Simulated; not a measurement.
# Ca4H8, RPBE: a self-consistent calculation at fixed positions

Program: an electronic-structure code (development build), plane waves with its own PAW datasets. The cell is strained, with displaced atoms. It was generated, and needn't be a real material.

## Input

Lengths are in Å, energies in eV and positions fractional. Keys for the starting density, mixing and convergence are left out.

```yaml
crystal:
  lattice:
    - [6.058997, -0.023264, -0.046947]
    - [-0.014038, 3.645314, -0.013626]
    - [-0.053742, -0.025849, 6.956595]
  atoms:
    - { symbol: Ca, position: [0.263057, 0.202447, 0.393395] }
    - { symbol: Ca, position: [0.238137, 0.798227, 0.875032] }
    - { symbol: Ca, position: [0.759555, 0.223351, 0.144332] }
    - { symbol: Ca, position: [0.806916, 0.71998, 0.656016] }
    - { symbol: H, position: [0.127212, 0.25682, 0.073128] }
    - { symbol: H, position: [0.343529, 0.787909, 0.552726] }
    - { symbol: H, position: [0.619598, 0.248181, 0.46778] }
    - { symbol: H, position: [0.912548, 0.768976, 0.948559] }
    - { symbol: H, position: [0.011259, 0.30987, 0.672226] }
    - { symbol: H, position: [0.525747, 0.768027, 0.145121] }
    - { symbol: H, position: [0.508349, 0.240243, 0.822513] }
    - { symbol: H, position: [0.956053, 0.754817, 0.341608] }
kpoints:
  mp_grid: { grid: [3, 5, 3], shift: [0.0, 0.5, 0.5] }
magnetization:
  spin_polarized: false
scf:
  occupations: { method: cold, width: 0.0274 }
  lower_state_search: "off"
hamiltonian:
  pseudopotentials: { kind: paw }
  xc: rpbe
basis:
  ecutwfc: 420
```

## Result

- Free energy: -7417.2863 eV per cell, -618.1072 eV per atom (its zero depends on the PAW datasets)
- Energy extrapolated to zero smearing: -7417.2863 eV per cell
- Valence electrons: 48
- k-points at the start of the run: 23
- Spin: not polarised

Electrons near each atom are the smooth valence density's integral over a sphere (radii in Å: Ca 1.40, H 0.66). The spheres may overlap, only waves up to 11 Å⁻¹ are summed, and the values aren't ionic charges.

| Atom | Electrons |
|---|---|
| Ca 1 | 8.47 |
| Ca 2 | 8.47 |
| Ca 3 | 8.42 |
| Ca 4 | 8.49 |
| H 5 | 0.67 |
| H 6 | 0.69 |
| H 7 | 0.66 |
| H 8 | 0.70 |
| H 9 | 0.69 |
| H 10 | 0.65 |
| H 11 | 0.62 |
| H 12 | 0.64 |

Long-wave Fourier components of the smooth valence density, as the integral over the cell of the density times exp(-iG·r), in electrons:

| h k l | d, Å | Re | Im |
|---|---|---|---|
| 0 0 1 | 6.956 | -0.19 | 1.25 |
| 1 0 0 | 6.058 | 3.54 | -0.41 |
| 1 0 -1 | 4.604 | -0.64 | -1.23 |
| 1 0 1 | 4.534 | 1.40 | 3.64 |
| 0 1 0 | 3.645 | 3.88 | 0.02 |
| 0 0 2 | 3.478 | -1.14 | 0.07 |
| 0 1 -1 | 3.239 | 16.6 | 3.52 |
| 0 1 1 | 3.219 | -14.1 | -0.01 |
| 1 -1 0 | 3.134 | -1.03 | -6.37 |
| 1 1 0 | 3.113 | -0.62 | -0.66 |
| 1 0 -2 | 3.037 | -21.1 | -2.85 |
| 2 0 0 | 3.029 | -18.0 | 4.29 |
| 1 0 2 | 2.996 | 18.8 | -6.79 |
| 1 -1 -1 | 2.859 | -14.8 | 2.34 |

This state isn't known to be the ground state.
